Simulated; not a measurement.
# Bi9Sr8, a composed functional: a self-consistent calculation at fixed positions

Program: an electronic-structure code (development build), plane waves with its own PAW datasets. The system is an isolated atom, molecule or cluster in a periodic box.

## Input

Lengths are in Å, energies in eV and positions fractional. Keys for the starting density, mixing and convergence are left out.

```yaml
crystal:
  lattice:
    - [15.009217, 0.0, 0.0]
    - [0.0, 15.435083, 0.0]
    - [0.0, 0.0, 15.922098]
  atoms:
    - { symbol: Bi, position: [0.289789168, 0.683199903, 0.442407661] }
    - { symbol: Bi, position: [0.565319633, 0.745701338, 0.540838269] }
    - { symbol: Bi, position: [0.261514037, 0.502382518, 0.737767631] }
    - { symbol: Sr, position: [0.29124229, 0.365715969, 0.605357107] }
    - { symbol: Sr, position: [0.390747721, 0.643409333, 0.613013065] }
    - { symbol: Sr, position: [0.487727063, 0.471348609, 0.75347966] }
    - { symbol: Bi, position: [0.471735624, 0.441814287, 0.24652034] }
    - { symbol: Bi, position: [0.47927613, 0.466013601, 0.535097737] }
    - { symbol: Bi, position: [0.318291044, 0.254298662, 0.404888097] }
    - { symbol: Bi, position: [0.416414023, 0.269509563, 0.729462287] }
    - { symbol: Sr, position: [0.292346184, 0.473120688, 0.390362507] }
    - { symbol: Sr, position: [0.59367166, 0.302673653, 0.625095455] }
    - { symbol: Sr, position: [0.519811713, 0.31579594, 0.40347964] }
    - { symbol: Sr, position: [0.497651616, 0.608594145, 0.375732446] }
    - { symbol: Bi, position: [0.738485963, 0.346335894, 0.461507608] }
    - { symbol: Bi, position: [0.69588181, 0.483424217, 0.711334342] }
    - { symbol: Sr, position: [0.673098406, 0.545166389, 0.527023828] }
kpoints:
  mp_grid: { grid: [1, 1, 1], shift: [0.0, 0.0, 0.0] }
magnetization:
  spin_polarized: false
scf:
  occupations: { method: fermi_dirac }
  lower_state_search: "off"
hamiltonian:
  pseudopotentials: { kind: paw }
  xc: { exchange: r2scan, correlation: pbe }
total_charge: -1
basis:
  ecutwfc: 500
```

## Result

- Free energy: -140118.4424 eV per cell, -8242.2613 eV per atom (its zero depends on the PAW datasets)
- Energy extrapolated to zero smearing: -140118.0860 eV per cell
- Valence electrons: 216
- k-points at the start of the run: 1
- Spin: not polarised

Electrons near each atom are the smooth valence density's integral over a sphere (radii in Å: Bi 1.40, Sr 1.40). The spheres may overlap, only waves up to 11 Å⁻¹ are summed, and the values aren't ionic charges.

| Atom | Electrons |
|---|---|
| Bi 1 | 12.85 |
| Bi 2 | 12.81 |
| Bi 3 | 12.86 |
| Sr 4 | 8.07 |
| Sr 5 | 8.04 |
| Sr 6 | 8.03 |
| Bi 7 | 12.84 |
| Bi 8 | 13.04 |
| Bi 9 | 12.82 |
| Bi 10 | 12.90 |
| Sr 11 | 7.98 |
| Sr 12 | 8.02 |
| Sr 13 | 8.05 |
| Sr 14 | 8.00 |
| Bi 15 | 12.81 |
| Bi 16 | 12.88 |
| Sr 17 | 8.05 |

Long-wave Fourier components of the smooth valence density, as its integral over the cell times exp(-iG·r), in electrons:

| h k l | d, Å | Re | Im |
|---|---|---|---|
| 0 0 1 | 15.922 | -128 | 30.6 |
| 0 1 0 | 15.435 | -129 | -35.1 |
| 1 0 0 | 15.009 | -125 | -30.3 |
| 0 1 1 | 11.082 | 73.1 | -13.3 |
| 0 1 -1 | 11.082 | 60.9 | 32.3 |
| 1 0 1 | 10.922 | 66.6 | -2.90 |
| 1 0 -1 | 10.922 | 75.2 | 24.1 |
| 1 1 0 | 10.761 | 70.4 | 30.7 |
| 1 -1 0 | 10.761 | 72.5 | -5.60 |
| 1 1 1 | 8.915 | -45.5 | -1.97 |
| 1 1 -1 | 8.915 | -37.2 | 1.07 |
| 1 -1 1 | 8.915 | -24.2 | 3.34 |
| 1 -1 -1 | 8.915 | -37.6 | -10.3 |
| 0 0 2 | 7.961 | 6.97 | 0.21 |

This state isn't known to be the ground state.
